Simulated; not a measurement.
# Bi2Pd4O8, r2SCAN: a self-consistent calculation at fixed positions

Program: an electronic-structure code (development build), plane waves with its own PAW datasets. The cell is a known structure type with other elements put in, at an estimated volume. It was generated, and needn't be a real material.

## Input

Lengths are in Å, energies in eV and positions fractional. Keys for the starting density, mixing and convergence are left out.

```yaml
crystal:
  lattice:
    - [6.073502, 0.0, 0.0]
    - [-2.816158, 5.973533, 0.0]
    - [-1.77645, -1.598866, 4.966387]
  atoms:
    - { symbol: Bi, position: [0.75, 0.8609, 0.143] }
    - { symbol: Bi, position: [0.25, 0.1391, 0.857] }
    - { symbol: Pd, position: [0.0, 0.5, 0.5] }
    - { symbol: Pd, position: [0.5, 0.0, 0.5] }
    - { symbol: Pd, position: [0.0, 0.5, 0.0] }
    - { symbol: Pd, position: [0.5, 0.5, 0.5] }
    - { symbol: O, position: [0.598, 0.282, 0.35] }
    - { symbol: O, position: [0.402, 0.718, 0.65] }
    - { symbol: O, position: [0.336, 0.5, 0.12] }
    - { symbol: O, position: [0.664, 0.5, 0.88] }
    - { symbol: O, position: [0.163, 0.85, 0.176] }
    - { symbol: O, position: [0.837, 0.15, 0.824] }
    - { symbol: O, position: [0.127, 0.274, 0.481] }
    - { symbol: O, position: [0.873, 0.726, 0.519] }
kpoints:
  mp_grid: { grid: [4, 3, 4], shift: [0.5, 0.0, 0.5] }
magnetization:
  spin_polarized: false
scf:
  occupations: { method: gaussian, width: 0.1212 }
  lower_state_search: "off"
hamiltonian:
  pseudopotentials: { kind: paw }
  xc: r2scan
basis:
  ecutwfc: 500
```

## Result

- Free energy: -57304.1343 eV per cell, -4093.1525 eV per atom (its zero depends on the PAW datasets)
- Energy extrapolated to zero smearing: -57304.1167 eV per cell
- Valence electrons: 150
- k-points at the start of the run: 24
- Spin: not polarised

Electrons near each atom are the smooth valence density's integral over a sphere (radii in Å: Bi 1.40, Pd 1.40, O 0.95). The spheres may overlap, only waves up to 11 Å⁻¹ are summed, and the values aren't ionic charges.

| Atom | Electrons |
|---|---|
| Bi 1 | 12.49 |
| Bi 2 | 12.49 |
| Pd 3 | 17.76 |
| Pd 4 | 17.67 |
| Pd 5 | 17.81 |
| Pd 6 | 17.90 |
| O 7 | 5.69 |
| O 8 | 5.69 |
| O 9 | 5.70 |
| O 10 | 5.70 |
| O 11 | 5.65 |
| O 12 | 5.65 |
| O 13 | 5.67 |
| O 14 | 5.67 |

Long-wave Fourier components of the smooth valence density, as its integral over the cell times exp(-iG·r), in electrons:

| h k l | d, Å | Re | Im |
|---|---|---|---|
| 0 1 0 | 5.686 | -24.3 | 0.00 |
| 1 -1 0 | 5.265 | -9.39 | 0.00 |
| 1 0 0 | 4.989 | -1.02 | 0.00 |
| 0 0 1 | 4.966 | -20.2 | 0.00 |
| 1 0 -1 | 4.616 | 18.7 | 0.00 |
| 0 1 -1 | 4.482 | -4.59 | 0.00 |
| 1 -1 -1 | 3.936 | 6.89 | 0.00 |
| 1 -1 1 | 3.358 | 7.23 | 0.00 |
| 1 1 -1 | 3.312 | -14.6 | 0.00 |
| 0 1 1 | 3.276 | 13.2 | 0.00 |
| 1 -2 0 | 3.265 | 3.80 | 0.00 |
| 1 1 0 | 3.070 | -23.1 | 0.00 |
| 1 0 1 | 2.955 | 23.1 | 0.00 |
| 2 -1 -1 | 2.933 | -26.5 | 0.00 |

This state isn't known to be the ground state.
